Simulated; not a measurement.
# Si2Os2Hg, PBE: a self-consistent calculation at fixed positions

Program: an electronic-structure code (development build), plane waves with its own PAW datasets. The cell is disordered. It was generated, and needn't be a real material.

## Input

Lengths are in Å, energies in eV and positions fractional. Keys for the starting density, mixing and convergence are left out.

```yaml
crystal:
  lattice:
    - [3.831554, 0.507726, -0.481646]
    - [-0.68308, 4.442335, -0.956162]
    - [-0.805159, -0.846214, 5.128945]
  atoms:
    - { symbol: Si, position: [0.00265, 0.440705, 0.528934] }
    - { symbol: Si, position: [0.766106, 0.253742, 0.88518] }
    - { symbol: Os, position: [0.287007, 0.904148, 0.928902] }
    - { symbol: Os, position: [0.393582, 0.503951, 0.233869] }
    - { symbol: Hg, position: [0.922813, 0.897751, 0.293432] }
kpoints:
  mp_grid: { grid: [5, 4, 4], shift: [0.5, 0.0, 0.0] }
magnetization:
  spin_polarized: false
scf:
  occupations: { method: fermi_dirac }
  lower_state_search: "off"
hamiltonian:
  pseudopotentials: { kind: paw }
  xc: pbe
basis:
  ecutwfc: 420
```

## Result

- Free energy: -37849.8235 eV per cell, -7569.9647 eV per atom (its zero depends on the PAW datasets)
- Energy extrapolated to zero smearing: -37849.7511 eV per cell
- Valence electrons: 60
- k-points at the start of the run: 42
- Spin: not polarised

Electrons near each atom are the smooth valence density's integral over a sphere (radii in Å: Si 1.40, Os 1.40, Hg 1.40). The spheres may overlap, only waves up to 11 Å⁻¹ are summed, and the values aren't ionic charges.

| Atom | Electrons |
|---|---|
| Si 1 | 3.73 |
| Si 2 | 3.35 |
| Os 3 | 14.91 |
| Os 4 | 15.02 |
| Hg 5 | 19.05 |

Long-wave Fourier components of the smooth valence density, as its integral over the cell times exp(-iG·r), in electrons:

| h k l | d, Å | Re | Im |
|---|---|---|---|
| 0 0 1 | 4.714 | 7.65 | -20.7 |
| 0 1 0 | 4.306 | 8.38 | 13.6 |
| 0 1 -1 | 3.937 | -1.62 | -0.79 |
| 1 0 0 | 3.705 | 3.61 | -8.96 |
| 1 0 -1 | 3.480 | -10.9 | -6.04 |
| 1 -1 0 | 2.963 | 10.5 | -1.76 |
| 1 1 -1 | 2.949 | -15.9 | 0.66 |
| 0 1 1 | 2.738 | 8.75 | 4.15 |
| 1 1 0 | 2.676 | 14.1 | 7.20 |
| 1 0 1 | 2.556 | -2.29 | -11.8 |
| 1 -1 -1 | 2.515 | -12.2 | 14.7 |
| 1 -1 1 | 2.502 | -1.86 | -21.9 |
| 0 1 -2 | 2.461 | 9.14 | -13.7 |
| 0 0 2 | 2.357 | -10.3 | 9.14 |

This state isn't known to be the ground state.
